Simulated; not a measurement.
# Sn2Li2Be2, a composed functional: a self-consistent calculation at fixed positions

Program: an electronic-structure code (development build), plane waves with its own PAW datasets. The cell is a known structure type with other elements put in, then strained and with its atoms displaced. It was generated, and needn't be a real material.

## Input

Lengths are in Å, energies in eV and positions fractional. Keys for the starting density, mixing and convergence are left out.

```yaml
crystal:
  lattice:
    - [3.928097, -0.008453, 0.013989]
    - [-0.008453, 3.84021, -0.010024]
    - [0.023205, -0.016628, 6.479297]
  atoms:
    - { symbol: Sn, position: [0.004999, 0.476676, 0.774205] }
    - { symbol: Sn, position: [0.488601, 0.010322, 0.222947] }
    - { symbol: Li, position: [0.006076, 0.495619, 0.352145] }
    - { symbol: Li, position: [0.490965, 0.006491, 0.644495] }
    - { symbol: Be, position: [0.008894, 0.991566, 0.997745] }
    - { symbol: Be, position: [0.495545, 0.49073, 0.004269] }
kpoints:
  mp_grid: { grid: [3, 3, 2], shift: [0, 0, 0] }
magnetization:
  spin_polarized: false
scf:
  occupations: { method: fermi_dirac }
hamiltonian:
  pseudopotentials: { kind: paw }
  xc:
    exchange: pbe
    correlation: pbe
    exx: { coeff: 0.218, omega: 0.272 }
basis:
  ecutwfc: 420
```

## Result

The hybrid ran on the mesh above. Its free energy and density were then corrected to a 5×5×3 mesh, by adding the change that a PBE run showed between the two meshes.

- Free energy: -12650.4323 eV per cell, -2108.4054 eV per atom (its zero depends on the PAW datasets)
- Valence electrons: 38
- k-points at the start of the run: 10
- Spin: not polarised

Electrons near each atom are the smooth valence density's integral over a sphere (radii in Å: Sn 1.40, Li 1.40, Be 1.31). The spheres may overlap, only waves up to 11 Å⁻¹ are summed, and the values aren't ionic charges.

| Atom | Electrons |
|---|---|
| Sn 1 | 12.49 |
| Sn 2 | 12.52 |
| Li 3 | 2.71 |
| Li 4 | 2.71 |
| Be 5 | 2.01 |
| Be 6 | 2.01 |

Long-wave Fourier components of the smooth valence density, as its integral over the cell times exp(-iG·r), in electrons:

| h k l | d, Å | Re | Im |
|---|---|---|---|
| 0 0 1 | 6.479 | 3.85 | -0.02 |
| 1 0 0 | 3.928 | 0.02 | -1.33 |
| 0 1 0 | 3.840 | 0.09 | -2.24 |
| 1 0 1 | 3.370 | -0.45 | 14.5 |
| 1 0 -1 | 3.348 | 0.20 | -14.6 |
| 0 1 -1 | 3.311 | -0.60 | 14.1 |
| 0 1 1 | 3.296 | 0.87 | -14.5 |
| 0 0 2 | 3.240 | -16.1 | -0.34 |
| 1 -1 0 | 2.752 | -17.5 | 0.18 |
| 1 1 0 | 2.740 | -17.6 | -0.89 |
| 1 -1 1 | 2.541 | -1.47 | 0.06 |
| 1 -1 -1 | 2.525 | 2.37 | -0.04 |
| 1 1 1 | 2.525 | 1.21 | -0.06 |
| 1 1 -1 | 2.522 | -0.34 | -0.14 |

This state isn't known to be the ground state.
